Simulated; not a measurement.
# Co2Sc6C8, PBE: a self-consistent calculation at fixed positions

Program: an electronic-structure code (development build), plane waves with its own PAW datasets. The cell is strained, with displaced atoms. It was generated, and needn't be a real material.

## Input

Lengths are in Å, energies in eV and positions fractional. Keys for the starting density, mixing and convergence are left out.

```yaml
crystal:
  lattice:
    - [5.278535, -0.056288, -0.058414]
    - [2.700139, -5.88518, -0.063801]
    - [1.380149, -0.045111, -5.224619]
  atoms:
    - { symbol: Co, position: [0.259357, 0.999771, 0.737811] }
    - { symbol: Co, position: [0.739599, 0.001991, 0.262019] }
    - { symbol: Sc, position: [0.751785, 0.996497, 0.744536] }
    - { symbol: Sc, position: [0.248228, 0.999434, 0.247068] }
    - { symbol: Sc, position: [0.19362, 0.623466, 0.001231] }
    - { symbol: Sc, position: [0.813097, 0.380348, 0.999441] }
    - { symbol: Sc, position: [0.308545, 0.378764, 0.502983] }
    - { symbol: Sc, position: [0.684904, 0.621255, 0.502668] }
    - { symbol: C, position: [0.54248, 0.752171, 0.921503] }
    - { symbol: C, position: [0.706822, 0.753178, 0.079949] }
    - { symbol: C, position: [0.461034, 0.240203, 0.081799] }
    - { symbol: C, position: [0.294906, 0.245557, 0.913245] }
    - { symbol: C, position: [0.208138, 0.754759, 0.57848] }
    - { symbol: C, position: [0.032229, 0.759037, 0.423599] }
    - { symbol: C, position: [0.794584, 0.247159, 0.429158] }
    - { symbol: C, position: [0.962608, 0.244551, 0.571371] }
kpoints:
  mp_grid: { grid: [4, 3, 4], shift: [0.0, 0.0, 0.0] }
magnetization:
  spin_polarized: false
scf:
  occupations: { method: fermi_dirac }
  lower_state_search: "off"
hamiltonian:
  pseudopotentials: { kind: paw }
  xc: pbe
basis:
  ecutwfc: 420
```

## Result

- Free energy: -25080.3940 eV per cell, -1567.5246 eV per atom (its zero depends on the PAW datasets)
- Energy extrapolated to zero smearing: -25080.2839 eV per cell
- Valence electrons: 132
- k-points at the start of the run: 26
- Spin: not polarised

Electrons near each atom are the smooth valence density's integral over a sphere (radii in Å: Co 1.39, Sc 1.40, C 1.06). The spheres may overlap, only waves up to 11 Å⁻¹ are summed, and the values aren't ionic charges.

| Atom | Electrons |
|---|---|
| Co 1 | 17.53 |
| Co 2 | 17.54 |
| Sc 3 | 10.43 |
| Sc 4 | 10.41 |
| Sc 5 | 10.08 |
| Sc 6 | 10.07 |
| Sc 7 | 10.14 |
| Sc 8 | 10.17 |
| C 9 | 4.36 |
| C 10 | 4.34 |
| C 11 | 4.27 |
| C 12 | 4.29 |
| C 13 | 4.32 |
| C 14 | 4.33 |
| C 15 | 4.47 |
| C 16 | 4.47 |

Long-wave Fourier components of the smooth valence density, as its integral over the cell times exp(-iG·r), in electrons:

| h k l | d, Å | Re | Im |
|---|---|---|---|
| 0 1 0 | 5.856 | 23.9 | 0.25 |
| 0 0 1 | 5.209 | -2.77 | 0.39 |
| 1 1 0 | 4.696 | -1.56 | -0.42 |
| 1 0 0 | 4.637 | -1.85 | -0.12 |
| 1 1 1 | 4.024 | 15.5 | -0.73 |
| 1 0 1 | 3.963 | 15.6 | -0.50 |
| 0 1 1 | 3.914 | -2.49 | 0.09 |
| 0 1 -1 | 3.870 | -2.09 | 0.59 |
| 1 2 0 | 3.123 | -1.40 | 1.03 |
| 1 1 -1 | 3.121 | -16.6 | -0.07 |
| 1 0 -1 | 3.115 | -16.6 | -0.29 |
| 1 -1 0 | 3.072 | -1.20 | 0.24 |
| 0 2 0 | 2.928 | 20.1 | -0.08 |
| 1 2 1 | 2.909 | -3.78 | -0.14 |

This state isn't known to be the ground state.
